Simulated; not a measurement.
# Pb4Cr2F2I2, PBE: a self-consistent calculation at fixed positions

Program: an electronic-structure code (development build), plane waves with its own PAW datasets. The cell is a known structure type with other elements put in, then strained and with its atoms displaced. It was generated, and needn't be a real material.

## Input

Lengths are in Å, energies in eV and positions fractional. Keys for the starting density, mixing and convergence are left out.

```yaml
crystal:
  lattice:
    - [-6.030613, 0.010032, -0.011265]
    - [0.010032, -5.975201, -0.040899]
    - [0.007332, 3.032432, 6.629421]
  atoms:
    - { symbol: Pb, position: [0.771737, 0.901028, 0.296185] }
    - { symbol: Pb, position: [0.224852, 0.392216, 0.293017] }
    - { symbol: Pb, position: [0.777501, 0.592525, 0.702212] }
    - { symbol: Pb, position: [0.226103, 0.101056, 0.697631] }
    - { symbol: Cr, position: [0.993273, 0.246587, 0.505578] }
    - { symbol: Cr, position: [0.012448, 0.749858, 0.497121] }
    - { symbol: F, position: [0.508703, 0.248562, 0.499954] }
    - { symbol: F, position: [0.503629, 0.744397, 0.506739] }
    - { symbol: I, position: [0.773793, 0.23836, 0.99921] }
    - { symbol: I, position: [0.223354, 0.752013, 0.997261] }
kpoints:
  mp_grid: { grid: [3, 4, 3], shift: [0.0, 0.5, 0.0] }
magnetization:
  spin_polarized: false
scf:
  occupations: { method: fermi_dirac }
  lower_state_search: "off"
hamiltonian:
  pseudopotentials: { kind: paw }
  xc: pbe
basis:
  ecutwfc: 420
```

## Result

- Free energy: -71013.6704 eV per cell, -7101.3670 eV per atom (its zero depends on the PAW datasets)
- Energy extrapolated to zero smearing: -71013.4347 eV per cell
- Valence electrons: 132
- k-points at the start of the run: 18
- Spin: not polarised

Electrons near each atom are the smooth valence density's integral over a sphere (radii in Å: Pb 1.40, Cr 1.40, F 0.96, I 1.40). The spheres may overlap, only waves up to 11 Å⁻¹ are summed, and the values aren't ionic charges.

| Atom | Electrons |
|---|---|
| Pb 1 | 12.14 |
| Pb 2 | 12.13 |
| Pb 3 | 12.15 |
| Pb 4 | 12.19 |
| Cr 5 | 13.88 |
| Cr 6 | 13.76 |
| F 7 | 6.64 |
| F 8 | 6.63 |
| I 9 | 15.04 |
| I 10 | 15.04 |

Long-wave Fourier components of the smooth valence density, as its integral over the cell times exp(-iG·r), in electrons:

| h k l | d, Å | Re | Im |
|---|---|---|---|
| 0 0 1 | 6.609 | -22.8 | 0.59 |
| 1 0 0 | 6.031 | 23.6 | 0.09 |
| 0 1 -1 | 5.472 | 0.61 | 1.09 |
| 0 1 0 | 5.417 | 1.33 | -0.95 |
| 1 0 -1 | 4.463 | -8.25 | -0.16 |
| 1 0 1 | 4.446 | -8.14 | 0.28 |
| 1 -1 1 | 4.056 | -1.18 | -0.06 |
| 1 1 -1 | 4.050 | -0.36 | 0.75 |
| 1 -1 0 | 4.039 | -3.71 | 0.29 |
| 1 1 0 | 4.021 | 4.17 | 0.37 |
| 0 1 -2 | 3.569 | 2.73 | 0.37 |
| 0 1 1 | 3.523 | 0.67 | -0.24 |
| 0 0 2 | 3.304 | 26.3 | -1.28 |
| 1 1 -2 | 3.073 | 52.2 | 0.00 |

This state isn't known to be the ground state.
